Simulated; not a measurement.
# Cs2Co2Cl6, PBE: a self-consistent calculation at fixed positions

Program: an electronic-structure code (development build), plane waves with its own PAW datasets. The cell matches entry 1539115 of the Crystallography Open Database, at 1.028 times its volume per atom.

## Input

Lengths are in Å, energies in eV and positions fractional. Keys for the starting density, mixing and convergence are left out.

```yaml
crystal:
  lattice:
    - [7.268431, 0.0, 0.0]
    - [-3.634216, 6.294648, 0.0]
    - [0.0, 0.0, 6.087219]
  atoms:
    - { symbol: Cs, position: [0.3333, 0.6667, 0.75] }
    - { symbol: Cs, position: [0.6666, 0.3333, 0.25] }
    - { symbol: Co, position: [0.0, 0.0, 0.0] }
    - { symbol: Co, position: [0.0, 0.0, 0.5] }
    - { symbol: Cl, position: [0.1545, 0.8455, 0.25] }
    - { symbol: Cl, position: [0.309, 0.1545, 0.75] }
    - { symbol: Cl, position: [0.1545, 0.309, 0.25] }
    - { symbol: Cl, position: [0.8455, 0.1545, 0.75] }
    - { symbol: Cl, position: [0.691, 0.8455, 0.25] }
    - { symbol: Cl, position: [0.8455, 0.691, 0.75] }
kpoints:
  mp_grid: { grid: [3, 3, 3], shift: [0.0, 0.0, 0.5] }
magnetization:
  spin_polarized: false
scf:
  occupations: { method: fermi_dirac }
  lower_state_search: "off"
hamiltonian:
  pseudopotentials: { kind: paw }
  xc: pbe
basis:
  ecutwfc: 420
```

## Result

- Free energy: -28081.2337 eV per cell, -2808.1234 eV per atom (its zero depends on the PAW datasets)
- Energy extrapolated to zero smearing: -28081.0379 eV per cell
- Valence electrons: 94
- k-points at the start of the run: 8
- Spin: not polarised

Electrons near each atom are the smooth valence density's integral over a sphere (radii in Å: Cs 1.40, Co 1.39, Cl 1.28). The spheres may overlap, only waves up to 11 Å⁻¹ are summed, and the values aren't ionic charges.

| Atom | Electrons |
|---|---|
| Cs 1 | 6.67 |
| Cs 2 | 6.67 |
| Co 3 | 16.27 |
| Co 4 | 16.27 |
| Cl 5 | 6.20 |
| Cl 6 | 6.20 |
| Cl 7 | 6.19 |
| Cl 8 | 6.20 |
| Cl 9 | 6.20 |
| Cl 10 | 6.19 |

Long-wave Fourier components of the smooth valence density, as its integral over the cell times exp(-iG·r), in electrons:

| h k l | d, Å | Re | Im |
|---|---|---|---|
| 0 1 0 | 6.295 | 33.8 | 0.00 |
| 1 0 0 | 6.295 | 33.8 | 0.00 |
| 1 -1 0 | 6.295 | 33.8 | 0.00 |
| 0 1 1 | 4.376 | -1.59 | 0.00 |
| 0 1 -1 | 4.376 | 1.59 | 0.00 |
| 1 0 1 | 4.376 | 1.59 | 0.00 |
| 1 0 -1 | 4.376 | -1.59 | 0.00 |
| 1 -1 1 | 4.376 | -1.59 | 0.00 |
| 1 -1 -1 | 4.376 | 1.59 | 0.00 |
| 1 1 0 | 3.634 | 26.9 | 0.00 |
| 1 -2 0 | 3.634 | 26.9 | 0.00 |
| 2 -1 0 | 3.634 | 26.9 | 0.01 |
| 0 2 0 | 3.147 | 11.4 | 0.00 |
| 2 0 0 | 3.147 | 11.4 | 0.00 |

This state isn't known to be the ground state.
